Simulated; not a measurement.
# CoBr2, PBE: a self-consistent calculation at fixed positions

Program: an electronic-structure code (development build), plane waves with its own PAW datasets. The cell is a known structure type with other elements put in, then strained and with its atoms displaced. It was generated, and needn't be a real material.

## Input

Lengths are in Å, energies in eV and positions fractional. Keys for the starting density, mixing and convergence are left out.

```yaml
crystal:
  lattice:
    - [3.91861, -0.018726, 0.140014]
    - [-1.975523, 3.263187, -0.119811]
    - [0.215458, -0.088495, 5.85111]
  atoms:
    - { symbol: Co, position: [0.88435, 0.021374, 0.01216] }
    - { symbol: Br, position: [0.337622, 0.600484, 0.202164] }
    - { symbol: Br, position: [0.635171, 0.294469, 0.784487] }
kpoints:
  mp_grid: { grid: [5, 6, 3], shift: [0.0, 0.0, 0.5] }
magnetization:
  spin_polarized: false
scf:
  occupations: { method: fermi_dirac }
  lower_state_search: "off"
hamiltonian:
  pseudopotentials: { kind: paw }
  xc: pbe
basis:
  ecutwfc: 420
```

## Result

- Free energy: -10692.0867 eV per cell, -3564.0289 eV per atom (its zero depends on the PAW datasets)
- Energy extrapolated to zero smearing: -10691.9971 eV per cell
- Valence electrons: 31
- k-points at the start of the run: 46
- Spin: not polarised

Electrons near each atom are the smooth valence density's integral over a sphere (radii in Å: Co 1.39, Br 1.40). The spheres may overlap, only waves up to 11 Å⁻¹ are summed, and the values aren't ionic charges.

| Atom | Electrons |
|---|---|
| Co 1 | 16.81 |
| Br 2 | 6.30 |
| Br 3 | 6.10 |

Long-wave Fourier components of the smooth valence density, as the integral over the cell of the density times exp(-iG·r), in electrons:

| h k l | d, Å | Re | Im |
|---|---|---|---|
| 0 0 1 | 5.838 | 18.2 | -1.06 |
| 1 -1 0 | 3.364 | 6.43 | 10.6 |
| 1 0 0 | 3.340 | 5.85 | 8.45 |
| 0 1 0 | 3.253 | 9.43 | -2.96 |
| 1 -1 1 | 3.018 | 13.5 | 7.98 |
| 1 0 1 | 2.959 | 4.81 | 6.97 |
| 0 0 2 | 2.919 | 7.63 | -2.30 |
| 0 1 -1 | 2.878 | 7.59 | -2.15 |
| 1 0 -1 | 2.843 | 11.6 | 8.93 |
| 1 -1 -1 | 2.821 | 2.37 | 11.3 |
| 0 1 1 | 2.806 | 14.8 | -1.41 |
| 1 -1 2 | 2.295 | 10.3 | 6.68 |
| 1 0 2 | 2.250 | 9.16 | 5.81 |
| 0 1 -2 | 2.205 | 10.6 | 0.23 |

This state isn't known to be the ground state. Spin polarisation was switched off, and a magnetic state may lie much lower.
